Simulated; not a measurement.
# Ca11S12, r2SCAN: a self-consistent calculation at fixed positions

Program: an electronic-structure code (development build), plane waves with its own PAW datasets. The cell is a crystal's, with a point defect. It was generated, and needn't be a real material.

## Input

Lengths are in Å, energies in eV and positions fractional. Keys for the starting density, mixing and convergence are left out.

```yaml
crystal:
  lattice:
    - [0.0, 5.65024968, 5.65024968]
    - [5.65024968, 0.0, 5.65024968]
    - [8.47537452, 8.47537452, 0.0]
  atoms:
    - { symbol: Ca, position: [0.0, 0.0, 0.333333333] }
    - { symbol: Ca, position: [0.0, 0.0, 0.666666667] }
    - { symbol: Ca, position: [0.0, 0.5, 0.0] }
    - { symbol: Ca, position: [0.0, 0.5, 0.333333333] }
    - { symbol: Ca, position: [0.0, 0.5, 0.666666667] }
    - { symbol: Ca, position: [0.5, 0.0, 0.0] }
    - { symbol: Ca, position: [0.5, 0.0, 0.333333333] }
    - { symbol: Ca, position: [0.5, 0.0, 0.666666667] }
    - { symbol: Ca, position: [0.5, 0.5, 0.0] }
    - { symbol: Ca, position: [0.5, 0.5, 0.333333333] }
    - { symbol: Ca, position: [0.5, 0.5, 0.666666667] }
    - { symbol: S, position: [0.25, 0.25, 0.166666667] }
    - { symbol: S, position: [0.25, 0.25, 0.5] }
    - { symbol: S, position: [0.25, 0.25, 0.833333333], spin: 0.167 }
    - { symbol: S, position: [0.25, 0.75, 0.166666667], spin: 0.167 }
    - { symbol: S, position: [0.25, 0.75, 0.5] }
    - { symbol: S, position: [0.25, 0.75, 0.833333333], spin: 0.167 }
    - { symbol: S, position: [0.75, 0.25, 0.166666667], spin: 0.167 }
    - { symbol: S, position: [0.75, 0.25, 0.5] }
    - { symbol: S, position: [0.75, 0.25, 0.833333333], spin: 0.167 }
    - { symbol: S, position: [0.75, 0.75, 0.166666667], spin: 0.167 }
    - { symbol: S, position: [0.75, 0.75, 0.5] }
    - { symbol: S, position: [0.75, 0.75, 0.833333333] }
kpoints:
  mp_grid: { grid: [3, 3, 2], shift: [0.0, 0.0, 0.0] }
magnetization:
  spin_polarized: true
scf:
  occupations: { method: gaussian, width: 0.0169 }
hamiltonian:
  pseudopotentials: { kind: paw }
  xc: r2scan
basis:
  ecutwfc: 500
total_charge: -1
```

## Result

- Free energy: -30953.6545 eV per cell, -1345.8111 eV per atom (its zero depends on the PAW datasets)
- Energy extrapolated to zero smearing: -30953.6534 eV per cell
- Valence electrons: 183
- k-points at the start of the run: 8
- Spin: collinear
- Total spin moment of the cell: about 0.7 μB

Electrons near each atom are the smooth valence density's integral over a sphere (radii in Å: Ca 1.40, S 1.32). The spheres may overlap, only waves up to 11 Å⁻¹ are summed, and the values aren't ionic charges. The spin moments are the program's own, from other spheres that don't overlap.

| Atom | Electrons | Spin moment, μB |
|---|---|---|
| Ca 1 | 8.47 | 0.00 |
| Ca 2 | 8.47 | 0.00 |
| Ca 3 | 8.46 | 0.00 |
| Ca 4 | 8.47 | 0.00 |
| Ca 5 | 8.47 | 0.00 |
| Ca 6 | 8.46 | 0.00 |
| Ca 7 | 8.47 | 0.00 |
| Ca 8 | 8.47 | 0.00 |
| Ca 9 | 8.46 | 0.00 |
| Ca 10 | 8.49 | 0.01 |
| Ca 11 | 8.49 | 0.01 |
| S 12 | 5.45 | 0.00 |
| S 13 | 5.46 | 0.00 |
| S 14 | 5.37 | 0.08 |
| S 15 | 5.37 | 0.09 |
| S 16 | 5.45 | 0.01 |
| S 17 | 5.37 | 0.09 |
| S 18 | 5.37 | 0.09 |
| S 19 | 5.45 | 0.01 |
| S 20 | 5.37 | 0.09 |
| S 21 | 5.37 | 0.08 |
| S 22 | 5.46 | 0.00 |
| S 23 | 5.45 | 0.00 |

Long-wave Fourier components of the smooth valence density, as its integral over the cell times exp(-iG·r), in electrons:

| h k l | d, Å | Re | Im |
|---|---|---|---|
| 0 0 1 | 9.787 | -9.08 | 0.00 |
| 1 1 1 | 6.920 | -8.51 | 0.00 |
| 0 1 1 | 6.524 | -8.31 | 0.00 |
| 1 0 1 | 6.524 | -8.31 | 0.00 |
| 0 1 0 | 6.524 | -8.42 | 0.00 |
| 1 0 0 | 6.524 | -8.42 | 0.00 |
| 1 1 0 | 5.650 | -7.87 | 0.00 |
| 1 1 2 | 5.650 | -8.05 | 0.00 |
| 0 0 2 | 4.893 | -7.70 | 0.00 |
| 0 1 2 | 4.747 | -7.31 | 0.00 |
| 0 1 -1 | 4.747 | -7.45 | 0.00 |
| 1 0 2 | 4.747 | -7.31 | 0.00 |
| 1 0 -1 | 4.747 | -7.45 | 0.00 |
| 1 1 3 | 3.995 | -6.72 | 0.00 |

This state isn't known to be the ground state.
